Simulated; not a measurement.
# ErHfTe3, PBE +U with spin-orbit coupling: a self-consistent calculation at fixed positions

Program: an electronic-structure code (development build), plane waves with its own PAW datasets. The cell is a known structure type with other elements put in, then strained and with its atoms displaced. It was generated, and needn't be a real material.

## Input

Lengths are in Å, energies in eV and positions fractional. Keys for the starting density, mixing and convergence are left out.

```yaml
crystal:
  lattice:
    - [4.943073, -0.02754, -0.014542]
    - [-0.02754, 4.968112, 0.034266]
    - [-0.014542, 0.034266, 4.85287]
  atoms:
    - { symbol: Er, position: [0.998992, 0.000523, 0.994792] }
    - { symbol: Hf, position: [0.498569, 0.498118, 0.500685] }
    - { symbol: Te, position: [0.499425, 0.498991, 0.989817] }
    - { symbol: Te, position: [0.006137, 0.506634, 0.50428] }
    - { symbol: Te, position: [0.514518, 0.997737, 0.49724] }
kpoints:
  mp_grid: { grid: [4, 4, 4], shift: [0.0, 0.0, 0.5] }
magnetization:
  noncollinear: true
  spin_orbit: true
scf:
  occupations: { method: fermi_dirac }
hamiltonian:
  pseudopotentials: { kind: paw_fr }
  xc: pbe
  hubbard:
    projectors: all-electron-ortho-atomic
    sites: [{ species: Hf, l: d, u_eff: 4.67 }]
basis:
  ecutwfc: 420
```

## Result

- Free energy: -48781.3652 eV per cell, -9756.2730 eV per atom (its zero depends on the PAW datasets)
- Energy extrapolated to zero smearing: -48781.1311 eV per cell
- Valence electrons: 96
- k-points at the start of the run: 32
- Spin: spinor wavefunctions, with every site's spin moment under 0.01 μB

Electrons near each atom are the smooth valence density's integral over a sphere (radii in Å: Er 1.40, Hf 1.40, Te 1.40). The spheres may overlap, only waves up to 11 Å⁻¹ are summed, and the values aren't ionic charges.

| Atom | Electrons |
|---|---|
| Er 1 | 19.91 |
| Hf 2 | 25.12 |
| Te 3 | 14.66 |
| Te 4 | 14.59 |
| Te 5 | 14.58 |

Eigenvalues of the Hubbard occupation matrices (spin and orbital together):

- Hf 2 5d: 0.33 0.33 0.33 0.33 0.34 0.34 0.51 0.51 0.53 0.53

Long-wave Fourier components of the smooth valence density, as its integral over the cell times exp(-iG·r), in electrons:

| h k l | d, Å | Re | Im |
|---|---|---|---|
| 0 1 0 | 4.968 | -16.6 | 0.32 |
| 1 0 0 | 4.943 | -16.6 | 0.55 |
| 0 0 1 | 4.853 | -16.5 | 1.63 |
| 1 -1 0 | 3.523 | 24.5 | 1.18 |
| 0 1 1 | 3.496 | 24.3 | -1.21 |
| 1 1 0 | 3.485 | 24.4 | 2.25 |
| 1 0 -1 | 3.473 | 24.2 | -0.54 |
| 1 0 1 | 3.453 | 24.2 | -0.09 |
| 0 1 -1 | 3.447 | 24.2 | 0.23 |
| 1 -1 -1 | 2.870 | 24.4 | -1.82 |
| 1 1 1 | 2.838 | 24.1 | -0.59 |
| 1 -1 1 | 2.832 | 24.1 | 0.27 |
| 1 1 -1 | 2.823 | 24.0 | -2.65 |
| 0 2 0 | 2.484 | 51.3 | -0.07 |

A later search on this cell and these settings reached a lower state, so the state above isn't the ground state. An open f shell has many self-consistent states, and a run often ends in a higher one.
